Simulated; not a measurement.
# Al2K2O4, PBE: a self-consistent calculation at fixed positions

Program: an electronic-structure code (development build), plane waves with its own PAW datasets. The cell matches entry 2105208 of the Crystallography Open Database, at 1.031 times its volume per atom.

## Input

Lengths are in Å, energies in eV and positions fractional. Keys for the starting density, mixing and convergence are left out.

```yaml
crystal:
  lattice:
    - [0.0, 3.956432, 3.956432]
    - [3.956432, 0.0, 3.956432]
    - [3.956432, 3.956432, 0.0]
  atoms:
    - { symbol: Al, position: [0.125, 0.125, 0.125] }
    - { symbol: Al, position: [0.875, 0.875, 0.875] }
    - { symbol: K, position: [0.375, 0.375, 0.375] }
    - { symbol: K, position: [0.625, 0.625, 0.625] }
    - { symbol: O, position: [0.0, 0.0, 0.0] }
    - { symbol: O, position: [0.5, 0.0, 0.0] }
    - { symbol: O, position: [0.0, 0.0, 0.5] }
    - { symbol: O, position: [0.0, 0.5, 0.0] }
kpoints:
  mp_grid: { grid: [4, 4, 4], shift: [0.0, 0.0, 0.0] }
magnetization:
  spin_polarized: false
scf:
  occupations: { method: fermi_dirac }
  lower_state_search: "off"
hamiltonian:
  pseudopotentials: { kind: paw }
  xc: pbe
basis:
  ecutwfc: 420
```

## Result

- Free energy: -6430.1435 eV per cell, -803.7679 eV per atom (its zero depends on the PAW datasets)
- Energy extrapolated to zero smearing: -6430.1435 eV per cell
- Valence electrons: 48
- k-points at the start of the run: 8
- Spin: not polarised

Electrons near each atom are the smooth valence density's integral over a sphere (radii in Å: Al 1.40, K 1.40, O 0.95). The spheres may overlap, only waves up to 11 Å⁻¹ are summed, and the values aren't ionic charges.

| Atom | Electrons |
|---|---|
| Al 1 | 5.10 |
| Al 2 | 5.10 |
| K 3 | 7.81 |
| K 4 | 7.81 |
| O 5 | 5.85 |
| O 6 | 5.85 |
| O 7 | 5.85 |
| O 8 | 5.85 |

Long-wave Fourier components of the smooth valence density, as its integral over the cell times exp(-iG·r), in electrons:

| h k l | d, Å | Re | Im |
|---|---|---|---|
| 0 1 0 | 4.569 | 3.57 | 0.00 |
| 1 0 0 | 4.569 | 3.57 | 0.00 |
| 1 1 1 | 4.569 | -3.57 | 0.00 |
| 0 0 1 | 4.569 | 3.57 | 0.00 |
| 1 1 2 | 2.798 | -10.0 | 0.00 |
| 1 2 1 | 2.798 | -10.0 | 0.00 |
| 1 -1 0 | 2.798 | 10.0 | 0.00 |
| 2 1 1 | 2.798 | -10.0 | 0.00 |
| 0 1 -1 | 2.798 | 10.0 | 0.00 |
| 1 0 -1 | 2.798 | 10.0 | 0.00 |
| 1 2 2 | 2.386 | 13.1 | 0.00 |
| 2 1 2 | 2.386 | 13.1 | 0.00 |
| 0 1 2 | 2.386 | 13.1 | 0.00 |
| 0 2 1 | 2.386 | 13.1 | 0.00 |

This state isn't known to be the ground state.
